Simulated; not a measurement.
# LaSi6, r2SCAN: a self-consistent calculation at fixed positions

Program: an electronic-structure code (development build), plane waves with its own PAW datasets. The cell is a known structure type with other elements put in, then strained and with its atoms displaced. It was generated, and needn't be a real material.

## Input

Lengths are in Å, energies in eV and positions fractional. Keys for the starting density, mixing and convergence are left out.

```yaml
crystal:
  lattice:
    - [5.165561, 0.045667, 0.034191]
    - [0.045667, 4.991098, -0.03647]
    - [0.034191, -0.03647, 5.147845]
  atoms:
    - { symbol: La, position: [0.016451, 0.981368, 0.001763] }
    - { symbol: Si, position: [0.227693, 0.48714, 0.498272] }
    - { symbol: Si, position: [0.515578, 0.221097, 0.518101] }
    - { symbol: Si, position: [0.803341, 0.549764, 0.499858] }
    - { symbol: Si, position: [0.494705, 0.794383, 0.481206] }
    - { symbol: Si, position: [0.542186, 0.50706, 0.208549] }
    - { symbol: Si, position: [0.482626, 0.485043, 0.756646] }
kpoints:
  mp_grid: { grid: [4, 4, 4], shift: [0.0, 0.5, 0.5] }
magnetization:
  spin_polarized: false
scf:
  occupations: { method: fermi_dirac }
  lower_state_search: "off"
hamiltonian:
  pseudopotentials: { kind: paw }
  xc: r2scan
basis:
  ecutwfc: 500
```

## Result

- Free energy: -10084.1536 eV per cell, -1440.5934 eV per atom (its zero depends on the PAW datasets)
- Energy extrapolated to zero smearing: -10084.0864 eV per cell
- Valence electrons: 35
- k-points at the start of the run: 32
- Spin: not polarised

Electrons near each atom are the smooth valence density's integral over a sphere (radii in Å: La 1.40, Si 1.40). The spheres may overlap, only waves up to 11 Å⁻¹ are summed, and the values aren't ionic charges.

| Atom | Electrons |
|---|---|
| La 1 | 8.06 |
| Si 2 | 4.93 |
| Si 3 | 5.02 |
| Si 4 | 4.64 |
| Si 5 | 4.91 |
| Si 6 | 4.57 |
| Si 7 | 5.12 |

Long-wave Fourier components of the smooth valence density, as its integral over the cell times exp(-iG·r), in electrons:

| h k l | d, Å | Re | Im |
|---|---|---|---|
| 1 0 0 | 5.165 | -2.05 | -0.32 |
| 0 0 1 | 5.147 | -2.53 | -0.01 |
| 0 1 0 | 4.990 | -1.98 | 1.25 |
| 1 0 1 | 3.671 | 8.13 | -0.65 |
| 1 1 0 | 3.622 | 6.53 | 0.30 |
| 1 0 -1 | 3.621 | 6.75 | -0.26 |
| 0 1 -1 | 3.609 | 6.52 | 0.43 |
| 0 1 1 | 3.557 | 7.74 | 0.14 |
| 1 -1 0 | 3.557 | 7.27 | -1.50 |
| 1 1 -1 | 2.963 | 6.02 | -0.31 |
| 1 1 1 | 2.960 | 4.25 | -0.19 |
| 1 -1 1 | 2.953 | 4.42 | -0.84 |
| 1 -1 -1 | 2.900 | 4.22 | -0.91 |
| 2 0 0 | 2.582 | 4.53 | -0.65 |

This state isn't known to be the ground state.
